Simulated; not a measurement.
# NbNaI6, HSE06: a self-consistent calculation at fixed positions

Program: an electronic-structure code (development build), plane waves with its own PAW datasets. The cell is a known structure type with other elements put in, then strained and with its atoms displaced. It was generated, and needn't be a real material.

## Input

Lengths are in Å, energies in eV and positions fractional. Keys for the starting density, mixing and convergence are left out.

```yaml
crystal:
  lattice:
    - [-0.11127, 7.928645, 0.117422]
    - [7.885598, -0.11127, -0.078877]
    - [3.947337, 3.819109, -6.007348]
  atoms:
    - { symbol: Nb, position: [0.002481, 0.005652, 0.988961] }
    - { symbol: Na, position: [0.499454, 0.500558, 0.993025] }
    - { symbol: I, position: [0.234701, 0.233781, 0.004298] }
    - { symbol: I, position: [0.250057, 0.753655, 0.999575] }
    - { symbol: I, position: [0.75047, 0.764362, 0.99667] }
    - { symbol: I, position: [0.761528, 0.229713, 0.005723] }
    - { symbol: I, position: [0.211537, 0.218408, 0.563531] }
    - { symbol: I, position: [0.790208, 0.790814, 0.419851] }
kpoints:
  mp_grid: { grid: [2, 2, 2], shift: [0, 0, 0] }
magnetization:
  spin_polarized: false
scf:
  occupations: { method: fermi_dirac }
hamiltonian:
  pseudopotentials: { kind: paw }
  xc: hse06
basis:
  ecutwfc: 420
```

## Result

The hybrid ran on the mesh above. Its free energy and density were then corrected to a 3×3×3 mesh, by adding the change that a PBE run showed between the two meshes.

- Free energy: -51150.1154 eV per cell, -6393.7644 eV per atom (its zero depends on the PAW datasets)
- Valence electrons: 124
- k-points at the start of the run: 8
- Spin: not polarised

Electrons near each atom are the smooth valence density's integral over a sphere (radii in Å: Nb 1.40, Na 1.40, I 1.40). The spheres may overlap, only waves up to 11 Å⁻¹ are summed, and the values aren't ionic charges.

| Atom | Electrons |
|---|---|
| Nb 1 | 11.26 |
| Na 2 | 8.30 |
| I 3 | 15.20 |
| I 4 | 15.16 |
| I 5 | 15.19 |
| I 6 | 15.19 |
| I 7 | 15.18 |
| I 8 | 15.19 |

Long-wave Fourier components of the smooth valence density, as its integral over the cell times exp(-iG·r), in electrons:

| h k l | d, Å | Re | Im |
|---|---|---|---|
| 1 0 0 | 6.711 | 12.8 | -0.21 |
| 0 1 1 | 6.655 | 13.4 | 0.30 |
| 0 1 0 | 6.538 | 14.7 | -0.31 |
| 1 0 1 | 6.533 | 11.3 | 0.36 |
| 0 0 1 | 6.024 | 50.9 | -0.86 |
| 1 -1 0 | 5.667 | 47.0 | 4.67 |
| 1 1 1 | 5.512 | 46.7 | -0.40 |
| 1 -1 -1 | 4.201 | -6.44 | 2.93 |
| 1 1 0 | 4.080 | -6.08 | -0.58 |
| 1 -1 1 | 4.058 | -6.54 | 3.00 |
| 1 1 2 | 4.053 | -6.69 | -1.79 |
| 2 0 1 | 3.962 | -8.82 | 1.72 |
| 0 2 1 | 3.941 | -8.43 | -2.30 |
| 1 0 -1 | 3.625 | -12.2 | 0.54 |

This state isn't known to be the ground state.
